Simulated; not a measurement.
# EuS2Rb, a composed functional +U: a self-consistent calculation at fixed positions

Program: an electronic-structure code (development build), plane waves with its own PAW datasets. The cell matches entry 4030795 of the Crystallography Open Database, at 1.047 times its volume per atom.

## Input

Lengths are in Å, energies in eV and positions fractional. Keys for the starting density, mixing and convergence are left out.

```yaml
crystal:
  lattice:
    - [2.094617, 3.627982, 0.0]
    - [-2.094617, 3.627982, 0.0]
    - [-2.094617, 1.209324, 7.746934]
  atoms:
    - { symbol: Eu, position: [0.5, 0.0, 0.5] }
    - { symbol: S, position: [0.2319, 0.5362, 0.6957] }
    - { symbol: S, position: [0.7681, 0.4638, 0.3043] }
    - { symbol: Rb, position: [0.0, 0.0, 0.0] }
kpoints:
  mp_grid: { grid: [5, 5, 3], shift: [0.0, 0.5, 0.0] }
magnetization:
  spin_polarized: false
scf:
  occupations: { method: gaussian, width: 0.2631 }
hamiltonian:
  pseudopotentials: { kind: paw }
  xc:
    exchange: { pbe: { weight: 1.0, kappa: 0.649, mu: 0.1616 } }
    correlation: lda
  hubbard:
    projectors: all-electron-ortho-atomic
    sites: [{ species: Eu, l: f, u_eff: 4.15 }]
basis:
  ecutwfc: 420
```

## Result

- Free energy: -13854.4228 eV per cell, -3463.6057 eV per atom (its zero depends on the PAW datasets)
- Energy extrapolated to zero smearing: -13854.4227 eV per cell
- Valence electrons: 38
- k-points at the start of the run: 38 (the crystal's symmetry wasn't imposed)
- Spin: not polarised

Electrons near each atom are the smooth valence density's integral over a sphere (radii in Å: Eu 1.40, S 1.32, Rb 1.40). The spheres may overlap, only waves up to 11 Å⁻¹ are summed, and the values aren't ionic charges.

| Atom | Electrons |
|---|---|
| Eu 1 | 14.57 |
| S 2 | 5.37 |
| S 3 | 5.37 |
| Rb 4 | 7.48 |

Eigenvalues of the Hubbard occupation matrices (for one spin):

- Eu 1 4f: 0.00 0.03 0.03 0.06 1.00 1.00 1.00

Long-wave Fourier components of the smooth valence density, as its integral over the cell times exp(-iG·r), in electrons:

| h k l | d, Å | Re | Im |
|---|---|---|---|
| 0 0 1 | 7.747 | -11.1 | 0.00 |
| 0 0 2 | 3.873 | 11.0 | 0.00 |
| 0 1 1 | 3.585 | -5.01 | 0.00 |
| 1 0 0 | 3.585 | -5.01 | 0.00 |
| 1 1 0 | 3.585 | -5.01 | 0.00 |
| 0 1 0 | 3.463 | 9.03 | 0.00 |
| 1 0 -1 | 3.463 | 9.02 | 0.00 |
| 1 1 1 | 3.463 | 9.02 | 0.00 |
| 1 1 -1 | 3.077 | 19.2 | 0.00 |
| 0 1 2 | 3.077 | 19.2 | 0.00 |
| 1 0 1 | 3.077 | 19.2 | 0.00 |
| 0 1 -1 | 2.860 | -2.53 | 0.00 |
| 1 0 -2 | 2.860 | -2.53 | 0.00 |
| 1 1 2 | 2.860 | -2.53 | 0.00 |

This state isn't known to be the ground state.
